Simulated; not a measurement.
# Ba4Cl8, a composed functional: a self-consistent calculation at fixed positions

Program: an electronic-structure code (development build), plane waves with its own PAW datasets. The cell matches entry 1563113 of the Crystallography Open Database, at 1.049 times its volume per atom.

## Input

Lengths are in Å, energies in eV and positions fractional. Keys for the starting density, mixing and convergence are left out.

```yaml
crystal:
  lattice:
    - [8.00829291, 0.0, 0.0]
    - [0.0, 4.81322658, 0.0]
    - [0.0, 0.0, 9.58804409]
  atoms:
    - { symbol: Ba, position: [0.2495, 0.25, 0.117] }
    - { symbol: Ba, position: [0.2505, 0.75, 0.617] }
    - { symbol: Ba, position: [0.7495, 0.25, 0.383] }
    - { symbol: Ba, position: [0.7505, 0.75, 0.883] }
    - { symbol: Cl, position: [0.1443, 0.25, 0.4293] }
    - { symbol: Cl, position: [0.3557, 0.75, 0.9293] }
    - { symbol: Cl, position: [0.6443, 0.25, 0.0707] }
    - { symbol: Cl, position: [0.8557, 0.75, 0.5707] }
    - { symbol: Cl, position: [0.0295, 0.25, 0.8291] }
    - { symbol: Cl, position: [0.4705, 0.75, 0.3291] }
    - { symbol: Cl, position: [0.5295, 0.25, 0.6709] }
    - { symbol: Cl, position: [0.9705, 0.75, 0.1709] }
kpoints:
  mp_grid: { grid: [3, 4, 2], shift: [0.5, 0.0, 0.5] }
magnetization:
  spin_polarized: false
scf:
  occupations: { method: methfessel_paxton, width: 0.0379 }
  lower_state_search: "off"
hamiltonian:
  pseudopotentials: { kind: paw }
  xc: { exchange: { b88: 0.4, rpw86: 0.6 }, correlation: pbe }
basis:
  ecutwfc: 420
```

## Result

- Free energy: -32724.1757 eV per cell, -2727.0146 eV per atom (its zero depends on the PAW datasets)
- Energy extrapolated to zero smearing: -32724.1757 eV per cell
- Valence electrons: 96
- k-points at the start of the run: 6
- Spin: not polarised

Electrons near each atom are the smooth valence density's integral over a sphere (radii in Å: Ba 1.40, Cl 1.28). The spheres may overlap, only waves up to 11 Å⁻¹ are summed, and the values aren't ionic charges.

| Atom | Electrons |
|---|---|
| Ba 1 | 7.29 |
| Ba 2 | 7.29 |
| Ba 3 | 7.29 |
| Ba 4 | 7.29 |
| Cl 5 | 6.25 |
| Cl 6 | 6.25 |
| Cl 7 | 6.25 |
| Cl 8 | 6.25 |
| Cl 9 | 6.20 |
| Cl 10 | 6.20 |
| Cl 11 | 6.20 |
| Cl 12 | 6.20 |

Long-wave Fourier components of the smooth valence density, as its integral over the cell times exp(-iG·r), in electrons:

| h k l | d, Å | Re | Im |
|---|---|---|---|
| 1 0 1 | 6.146 | -2.07 | 0.00 |
| 1 0 -1 | 6.146 | -2.07 | 0.00 |
| 0 0 2 | 4.794 | 4.41 | 0.00 |
| 0 1 1 | 4.302 | -5.59 | 0.00 |
| 0 1 -1 | 4.302 | 5.59 | 0.00 |
| 1 0 2 | 4.113 | -5.80 | 0.00 |
| 1 0 -2 | 4.113 | 5.80 | 0.00 |
| 2 0 0 | 4.004 | -7.12 | 0.00 |
| 1 1 1 | 3.789 | -2.76 | 0.00 |
| 1 1 -1 | 3.789 | -2.76 | 0.00 |
| 1 -1 1 | 3.789 | 2.76 | 0.00 |
| 1 -1 -1 | 3.789 | 2.76 | 0.00 |
| 2 0 1 | 3.695 | -1.97 | 0.00 |
| 2 0 -1 | 3.695 | 1.97 | 0.00 |

This state isn't known to be the ground state.
